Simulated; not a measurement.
# Tm2Mg2, r2SCAN: a self-consistent calculation at fixed positions

Program: an electronic-structure code (development build), plane waves with its own PAW datasets. The cell matches entry 1522292 of the Crystallography Open Database, at 0.974 times its volume per atom.

## Input

Lengths are in Å, energies in eV and positions fractional. Keys for the starting density, mixing and convergence are left out.

```yaml
crystal:
  lattice:
    - [3.67484072, 0.0, 0.0]
    - [0.0, 3.67484072, 0.0]
    - [0.0, 0.0, 7.34968144]
  atoms:
    - { symbol: Tm, position: [0.5, 0.5, 0.25], spin: 2.0 }
    - { symbol: Tm, position: [0.5, 0.5, 0.75], spin: -2.0 }
    - { symbol: Mg, position: [0.0, 0.0, 0.0], spin: 0.0 }
    - { symbol: Mg, position: [0.0, 0.0, 0.5], spin: 0.0 }
kpoints:
  mp_grid: { grid: [5, 5, 3], shift: [0.0, 0.0, 0.5] }
magnetization:
  spin_polarized: true
scf:
  occupations: { method: fermi_dirac, width: 0.0299 }
hamiltonian:
  pseudopotentials: { kind: paw }
  xc: r2scan
basis:
  ecutwfc: 500
```

## Result

- Free energy: -29698.7447 eV per cell, -7424.6862 eV per atom (its zero depends on the PAW datasets)
- Energy extrapolated to zero smearing: -29698.7333 eV per cell
- Valence electrons: 66
- k-points at the start of the run: 38 (the crystal's symmetry wasn't imposed)
- Spin: collinear
- Total spin moment of the cell: about 0.0 μB

Electrons near each atom are the smooth valence density's integral over a sphere (radii in Å: Tm 1.40, Mg 1.40). The spheres may overlap, only waves up to 11 Å⁻¹ are summed, and the values aren't ionic charges. The spin moments are the program's own, from other spheres that don't overlap.

| Atom | Electrons | Spin moment, μB |
|---|---|---|
| Tm 1 | 20.80 | 1.59 |
| Tm 2 | 20.80 | -1.59 |
| Mg 3 | 9.01 | 0.00 |
| Mg 4 | 9.01 | 0.00 |

Long-wave Fourier components of the smooth valence density, as its integral over the cell times exp(-iG·r), in electrons:

| h k l | d, Å | Re | Im |
|---|---|---|---|
| 0 0 2 | 3.675 | -19.2 | 0.00 |
| 0 1 0 | 3.675 | -19.2 | 0.00 |
| 1 0 0 | 3.675 | -19.2 | 0.00 |
| 0 1 2 | 2.599 | 41.8 | 0.00 |
| 0 1 -2 | 2.599 | 41.8 | 0.00 |
| 1 0 2 | 2.599 | 41.9 | 0.00 |
| 1 0 -2 | 2.599 | 41.8 | 0.00 |
| 1 1 0 | 2.599 | 41.8 | 0.00 |
| 1 -1 0 | 2.599 | 41.8 | 0.00 |
| 1 1 2 | 2.122 | -12.9 | 0.00 |
| 1 1 -2 | 2.122 | -12.8 | 0.00 |
| 1 -1 2 | 2.122 | -12.9 | 0.00 |
| 1 -1 -2 | 2.122 | -12.8 | 0.00 |
| 0 0 4 | 1.837 | 32.3 | 0.00 |

This state isn't known to be the ground state. An open f shell has many self-consistent states, and a run often ends in a higher one.
